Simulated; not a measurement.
# Cd2, a composed functional: a self-consistent calculation at fixed positions

Program: an electronic-structure code (development build), plane waves with its own PAW datasets. The system is an isolated atom, molecule or cluster in a periodic box.

## Input

Lengths are in Å, energies in eV and positions fractional. Keys for the starting density, mixing and convergence are left out.

```yaml
crystal:
  lattice:
    - [10.732972, 0.0, 0.0]
    - [0.0, 11.345254, 0.0]
    - [0.0, 0.0, 13.239313]
  atoms:
    - { symbol: Cd, position: [0.767674, 0.928155, 0.816671] }
    - { symbol: Cd, position: [0.758948, 0.065737, 0.031576] }
kpoints:
  mp_grid: { grid: [1, 1, 1], shift: [0.0, 0.0, 0.0] }
magnetization:
  spin_polarized: false
scf:
  occupations: { method: fermi_dirac }
  lower_state_search: "off"
hamiltonian:
  pseudopotentials: { kind: paw }
  xc: { exchange: { b88: 0.54, rpw86: 0.46 }, correlation: vwn5 }
basis:
  ecutwfc: 420
```

## Result

- Free energy: -16683.4306 eV per cell, -8341.7153 eV per atom (its zero depends on the PAW datasets)
- Energy extrapolated to zero smearing: -16683.4306 eV per cell
- Valence electrons: 40
- k-points at the start of the run: 1
- Spin: not polarised

Electrons near each atom are the smooth valence density's integral over a sphere (radii in Å: Cd 1.40). The spheres may overlap, only waves up to 11 Å⁻¹ are summed, and the values aren't ionic charges.

| Atom | Electrons |
|---|---|
| Cd 1 | 18.61 |
| Cd 2 | 18.61 |

Long-wave Fourier components of the smooth valence density, as its integral over the cell times exp(-iG·r), in electrons:

| h k l | d, Å | Re | Im |
|---|---|---|---|
| 0 0 1 | 13.239 | 27.0 | 14.0 |
| 0 1 0 | 11.345 | 35.1 | 0.67 |
| 1 0 0 | 10.733 | 3.22 | 38.4 |
| 0 1 1 | 8.615 | 14.8 | 8.01 |
| 0 1 -1 | 8.615 | 32.9 | -16.2 |
| 1 0 1 | 8.337 | -11.5 | 27.7 |
| 1 0 -1 | 8.337 | 15.3 | 24.3 |
| 1 1 0 | 7.797 | 2.21 | 34.3 |
| 1 -1 0 | 7.797 | 3.43 | 33.3 |
| 1 1 1 | 6.718 | -6.88 | 15.7 |
| 1 1 -1 | 6.718 | 18.1 | 30.1 |
| 1 -1 1 | 6.718 | -13.0 | 33.2 |
| 1 -1 -1 | 6.718 | 8.41 | 12.9 |
| 0 0 2 | 6.620 | 4.58 | 6.45 |

This state isn't known to be the ground state.
